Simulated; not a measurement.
# Ce2O6B2, PBE +U: a self-consistent calculation at fixed positions

Program: an electronic-structure code (development build), plane waves with its own PAW datasets. The cell is strained, with displaced atoms. It was generated, and needn't be a real material.

## Input

Lengths are in Å, energies in eV and positions fractional. Keys for the starting density, mixing and convergence are left out.

```yaml
crystal:
  lattice:
    - [6.175689, 0.027358, -0.023445]
    - [0.021962, 4.975392, -0.00319]
    - [-1.233849, -0.007884, 3.86557]
  atoms:
    - { symbol: Ce, position: [0.767023, 0.25242, 0.600357], spin: 1.0 }
    - { symbol: Ce, position: [0.208094, 0.738724, 0.353173], spin: -1.0 }
    - { symbol: O, position: [0.362473, 0.239104, 0.316955] }
    - { symbol: O, position: [0.637393, 0.741372, 0.727898] }
    - { symbol: B, position: [0.208423, 0.244324, 0.972848] }
    - { symbol: B, position: [0.799274, 0.731521, 0.989175] }
    - { symbol: O, position: [0.16494, 0.993357, 0.820688] }
    - { symbol: O, position: [0.826222, 0.526725, 0.168469] }
    - { symbol: O, position: [0.851045, 0.964719, 0.175067] }
    - { symbol: O, position: [0.183375, 0.466408, 0.824255] }
kpoints:
  mp_grid: { grid: [3, 4, 5], shift: [0.5, 0.5, 0.5] }
magnetization:
  spin_polarized: true
scf:
  occupations: { method: fermi_dirac }
hamiltonian:
  pseudopotentials: { kind: paw }
  xc: pbe
  hubbard:
    projectors: all-electron-ortho-atomic
    sites: [{ species: Ce, l: f, u_eff: 2.09 }]
basis:
  ecutwfc: 420
```

## Result

- Free energy: -16877.9437 eV per cell, -1687.7944 eV per atom (its zero depends on the PAW datasets)
- Energy extrapolated to zero smearing: -16877.9434 eV per cell
- Valence electrons: 66
- k-points at the start of the run: 30
- Spin: collinear
- Total spin moment of the cell: about 0.0 μB

Electrons near each atom are the smooth valence density's integral over a sphere (radii in Å: Ce 1.40, O 0.95, B 1.15). The spheres may overlap, only waves up to 11 Å⁻¹ are summed, and the values aren't ionic charges. The spin moments are the program's own, from other spheres that don't overlap.

| Atom | Electrons | Spin moment, μB |
|---|---|---|
| Ce 1 | 9.29 | 0.92 |
| Ce 2 | 9.38 | -0.90 |
| O 3 | 5.83 | 0.00 |
| O 4 | 6.02 | 0.00 |
| B 5 | 5.87 | 0.00 |
| B 6 | 7.08 | 0.00 |
| O 7 | 5.90 | 0.00 |
| O 8 | 6.06 | 0.00 |
| O 9 | 5.93 | 0.00 |
| O 10 | 6.03 | 0.00 |

Long-wave Fourier components of the smooth valence density, as its integral over the cell times exp(-iG·r), in electrons:

| h k l | d, Å | Re | Im |
|---|---|---|---|
| 1 0 0 | 5.876 | 8.38 | -0.25 |
| 0 1 0 | 4.975 | -0.67 | 1.23 |
| 0 0 1 | 3.861 | 0.66 | -0.42 |
| 1 1 0 | 3.812 | 0.09 | 1.12 |
| 1 0 -1 | 3.809 | 5.92 | 1.46 |
| 1 -1 0 | 3.782 | 1.97 | -2.43 |
| 0 1 -1 | 3.052 | -0.41 | 2.97 |
| 0 1 1 | 3.048 | 0.07 | 2.52 |
| 1 1 -1 | 3.034 | -15.5 | -0.72 |
| 1 -1 -1 | 3.015 | 16.5 | -0.71 |
| 2 0 0 | 2.938 | -20.8 | -0.52 |
| 1 0 1 | 2.849 | 6.66 | -1.19 |
| 2 0 -1 | 2.788 | -19.3 | 1.03 |
| 2 1 0 | 2.539 | 9.77 | 0.66 |

This state isn't known to be the ground state. An open f shell has many self-consistent states, and a run often ends in a higher one.
